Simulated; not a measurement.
# Cu2HC6F6, r2SCAN: a self-consistent calculation at fixed positions

Program: an electronic-structure code (development build), plane waves with its own PAW datasets. The cell is a slab in vacuum. It was generated, and needn't be a real material.

## Input

Lengths are in Å, energies in eV and positions fractional. Keys for the starting density, mixing and convergence are left out.

```yaml
crystal:
  lattice:
    - [7.247767, 0.0, 0.0]
    - [0.098111, 7.543232, 0.0]
    - [0.0, 0.0, 14.343627]
  atoms:
    - { symbol: Cu, position: [0.112182, 0.885621, 0.28734] }
    - { symbol: Cu, position: [0.104866, 0.409981, 0.107853] }
    - { symbol: H, position: [0.622442, 0.401421, 0.271381] }
    - { symbol: C, position: [0.0957, 0.893485, 0.064504] }
    - { symbol: C, position: [0.428965, 0.192179, 0.279534] }
    - { symbol: C, position: [0.613591, 0.384796, 0.150744] }
    - { symbol: C, position: [0.791383, 0.572701, 0.286608] }
    - { symbol: C, position: [0.81478, 0.217052, 0.291012] }
    - { symbol: C, position: [0.435399, 0.594931, 0.289045] }
    - { symbol: F, position: [0.106354, 0.877413, 0.149201] }
    - { symbol: F, position: [0.311029, 0.088863, 0.288969] }
    - { symbol: F, position: [0.610464, 0.407274, 0.061915] }
    - { symbol: F, position: [0.947192, 0.699043, 0.279666] }
    - { symbol: F, position: [0.935568, 0.076579, 0.284427] }
    - { symbol: F, position: [0.31724, 0.716182, 0.283106] }
kpoints:
  mp_grid: { grid: [3, 3, 1], shift: [0.5, 0.5, 0.0] }
magnetization:
  spin_polarized: false
scf:
  occupations: { method: fermi_dirac }
  lower_state_search: "off"
hamiltonian:
  pseudopotentials: { kind: paw }
  xc: r2scan
basis:
  ecutwfc: 500
```

## Result

- Free energy: -19602.4871 eV per cell, -1306.8325 eV per atom (its zero depends on the PAW datasets)
- Energy extrapolated to zero smearing: -19602.3143 eV per cell
- Valence electrons: 105
- k-points at the start of the run: 5
- Spin: not polarised

Electrons near each atom are the smooth valence density's integral over a sphere (radii in Å: Cu 1.40, H 0.66, C 1.06, F 0.96). The spheres may overlap, only waves up to 11 Å⁻¹ are summed, and the values aren't ionic charges.

| Atom | Electrons |
|---|---|
| Cu 1 | 19.02 |
| Cu 2 | 17.89 |
| H 3 | 0.40 |
| C 4 | 4.34 |
| C 5 | 4.67 |
| C 6 | 4.02 |
| C 7 | 3.34 |
| C 8 | 3.66 |
| C 9 | 4.22 |
| F 10 | 6.99 |
| F 11 | 7.04 |
| F 12 | 6.86 |
| F 13 | 6.80 |
| F 14 | 6.86 |
| F 15 | 6.97 |

Long-wave Fourier components of the smooth valence density, as its integral over the cell times exp(-iG·r), in electrons:

| h k l | d, Å | Re | Im |
|---|---|---|---|
| 0 0 1 | 14.344 | 17.1 | -85.8 |
| 0 1 0 | 7.543 | 0.37 | 5.23 |
| 1 0 0 | 7.247 | 30.5 | -24.8 |
| 0 0 2 | 7.172 | -45.8 | -8.81 |
| 0 1 1 | 6.676 | -7.86 | -17.3 |
| 0 1 -1 | 6.676 | -25.7 | -3.53 |
| 1 0 1 | 6.468 | -14.2 | -29.7 |
| 1 0 -1 | 6.468 | 28.1 | 21.2 |
| 1 1 0 | 5.260 | 25.4 | 0.12 |
| 0 1 2 | 5.198 | -33.4 | 5.22 |
| 0 1 -2 | 5.198 | -6.14 | -37.5 |
| 1 -1 0 | 5.192 | 1.05 | -25.9 |
| 1 0 2 | 5.098 | -17.6 | 4.92 |
| 1 0 -2 | 5.098 | -9.17 | 19.7 |

This state isn't known to be the ground state.
